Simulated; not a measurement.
# Lu4Tl2Ag2S2, B3LYP: a self-consistent calculation at fixed positions

Program: an electronic-structure code (development build), plane waves with its own PAW datasets. The cell is a known structure type with other elements put in, at an estimated volume. It was generated, and needn't be a real material.

## Input

Lengths are in Å, energies in eV and positions fractional. Keys for the starting density, mixing and convergence are left out.

```yaml
crystal:
  lattice:
    - [3.88173, 0.0, 0.0]
    - [1.940865, -6.701873, 0.0]
    - [0.0, 0.0, -8.625632]
  atoms:
    - { symbol: Lu, position: [0.34378, 0.31244, 0.43785] }
    - { symbol: Lu, position: [0.65622, 0.68756, 0.93785] }
    - { symbol: Lu, position: [0.65622, 0.68756, 0.56215] }
    - { symbol: Lu, position: [0.34378, 0.31244, 0.06215] }
    - { symbol: Tl, position: [0.29152, 0.41696, 0.75] }
    - { symbol: Tl, position: [0.70848, 0.58304, 0.25] }
    - { symbol: Ag, position: [0.0, 0.0, 0.5] }
    - { symbol: Ag, position: [0.0, 0.0, 0.0] }
    - { symbol: S, position: [0.91903, 0.16194, 0.75] }
    - { symbol: S, position: [0.08097, 0.83806, 0.25] }
kpoints:
  mp_grid: { grid: [3, 2, 1], shift: [0, 0, 0] }
magnetization:
  spin_polarized: false
scf:
  occupations: { method: fermi_dirac }
hamiltonian:
  pseudopotentials: { kind: paw }
  xc: b3lyp
total_charge: -1
basis:
  ecutwfc: 420
```

## Result

The hybrid ran on the mesh above. Its free energy and density were then corrected to a 5×3×2 mesh, by adding the change that a BLYP run showed between the two meshes.

- Free energy: -98898.4904 eV per cell, -9889.8490 eV per atom (its zero depends on the PAW datasets)
- Valence electrons: 177
- k-points at the start of the run: 4
- Spin: not polarised

Electrons near each atom are the smooth valence density's integral over a sphere (radii in Å: Lu 1.40, Tl 1.40, Ag 1.40, S 1.32). The spheres may overlap, only waves up to 11 Å⁻¹ are summed, and the values aren't ionic charges.

| Atom | Electrons |
|---|---|
| Lu 1 | 23.03 |
| Lu 2 | 23.03 |
| Lu 3 | 23.03 |
| Lu 4 | 23.03 |
| Tl 5 | 11.75 |
| Tl 6 | 11.75 |
| Ag 7 | 18.38 |
| Ag 8 | 18.38 |
| S 9 | 5.46 |
| S 10 | 5.46 |

Long-wave Fourier components of the smooth valence density, as its integral over the cell times exp(-iG·r), in electrons:

| h k l | d, Å | Re | Im |
|---|---|---|---|
| 0 1 0 | 6.702 | -14.4 | 0.00 |
| 0 1 1 | 5.292 | -12.3 | 0.00 |
| 0 1 -1 | 5.292 | 12.3 | 0.00 |
| 0 0 2 | 4.313 | 61.8 | 0.00 |
| 1 0 0 | 3.728 | -11.9 | 0.00 |
| 1 1 0 | 3.728 | -11.9 | 0.00 |
| 0 1 2 | 3.627 | 18.6 | 0.00 |
| 0 1 -2 | 3.627 | 18.6 | 0.00 |
| 1 0 1 | 3.422 | -11.1 | 0.00 |
| 1 0 -1 | 3.422 | 11.1 | 0.00 |
| 1 1 1 | 3.422 | 11.1 | 0.00 |
| 1 1 -1 | 3.422 | -11.1 | 0.00 |
| 0 2 0 | 3.351 | -19.0 | 0.00 |
| 0 2 1 | 3.123 | 11.5 | 0.00 |

This state isn't known to be the ground state.
